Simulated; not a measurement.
# NbCrF6, PBE +U: a self-consistent calculation at fixed positions

Program: an electronic-structure code (development build), plane waves with its own PAW datasets. The cell is strained, with displaced atoms. It was generated, and needn't be a real material.

## Input

Lengths are in Å, energies in eV and positions fractional. Keys for the starting density, mixing and convergence are left out.

```yaml
crystal:
  lattice:
    - [0.065404, 5.597698, -0.027028]
    - [5.648509, 0.065404, -0.061773]
    - [2.904081, 2.85217, -4.195329]
  atoms:
    - { symbol: Nb, position: [0.012042, 0.996346, 0.989585] }
    - { symbol: Cr, position: [0.498936, 0.500854, 0.003595] }
    - { symbol: F, position: [0.251986, 0.251302, 0.992888] }
    - { symbol: F, position: [0.251157, 0.757745, 0.00058] }
    - { symbol: F, position: [0.746936, 0.755047, 0.008369] }
    - { symbol: F, position: [0.758834, 0.243562, 0.009592] }
    - { symbol: F, position: [0.222083, 0.223188, 0.56868] }
    - { symbol: F, position: [0.774348, 0.793031, 0.426536] }
kpoints:
  mp_grid: { grid: [4, 4, 4], shift: [0.0, 0.0, 0.0] }
magnetization:
  spin_polarized: true
scf:
  occupations: { method: fermi_dirac }
hamiltonian:
  pseudopotentials: { kind: paw }
  xc: pbe
  hubbard:
    projectors: all-electron-ortho-atomic
    sites:
      - { species: Cr, l: d, u_eff: 6.17 }
      - { species: Nb, l: d, u_eff: 3.63 }
basis:
  ecutwfc: 420
```

## Result

- Free energy: -12779.6608 eV per cell, -1597.4576 eV per atom (its zero depends on the PAW datasets)
- Energy extrapolated to zero smearing: -12779.6608 eV per cell
- Valence electrons: 69
- k-points at the start of the run: 36
- Spin: collinear
- Total spin moment of the cell: about 3.0 μB

Electrons near each atom are the smooth valence density's integral over a sphere (radii in Å: Nb 1.40, Cr 1.40, F 0.96). The spheres may overlap, only waves up to 11 Å⁻¹ are summed, and the values aren't ionic charges. The spin moments are the program's own, from other spheres that don't overlap.

| Atom | Electrons | Spin moment, μB |
|---|---|---|
| Nb 1 | 12.78 | -0.36 |
| Cr 2 | 13.12 | 3.12 |
| F 3 | 6.78 | -0.02 |
| F 4 | 6.84 | -0.03 |
| F 5 | 6.79 | -0.03 |
| F 6 | 6.79 | -0.02 |
| F 7 | 6.87 | 0.02 |
| F 8 | 6.82 | 0.02 |

Long-wave Fourier components of the smooth valence density, as its integral over the cell times exp(-iG·r), in electrons:

| h k l | d, Å | Re | Im |
|---|---|---|---|
| 0 1 1 | 4.717 | 1.79 | 0.92 |
| 1 0 1 | 4.660 | 2.60 | 0.12 |
| 0 1 0 | 4.621 | 1.42 | 0.11 |
| 1 0 0 | 4.620 | 0.08 | -0.69 |
| 0 0 1 | 4.150 | 33.2 | -0.31 |
| 1 1 1 | 4.021 | 31.4 | -1.00 |
| 1 -1 0 | 3.930 | 31.1 | 0.70 |
| 1 1 2 | 2.921 | 6.11 | -0.61 |
| 1 -1 -1 | 2.866 | 5.37 | -0.96 |
| 1 1 0 | 2.856 | 5.41 | -0.13 |
| 1 -1 1 | 2.841 | 6.00 | -0.19 |
| 0 2 1 | 2.823 | 4.51 | 0.38 |
| 2 0 1 | 2.798 | 4.46 | 0.75 |
| 0 1 2 | 2.506 | -7.95 | 1.40 |

This state isn't known to be the ground state.
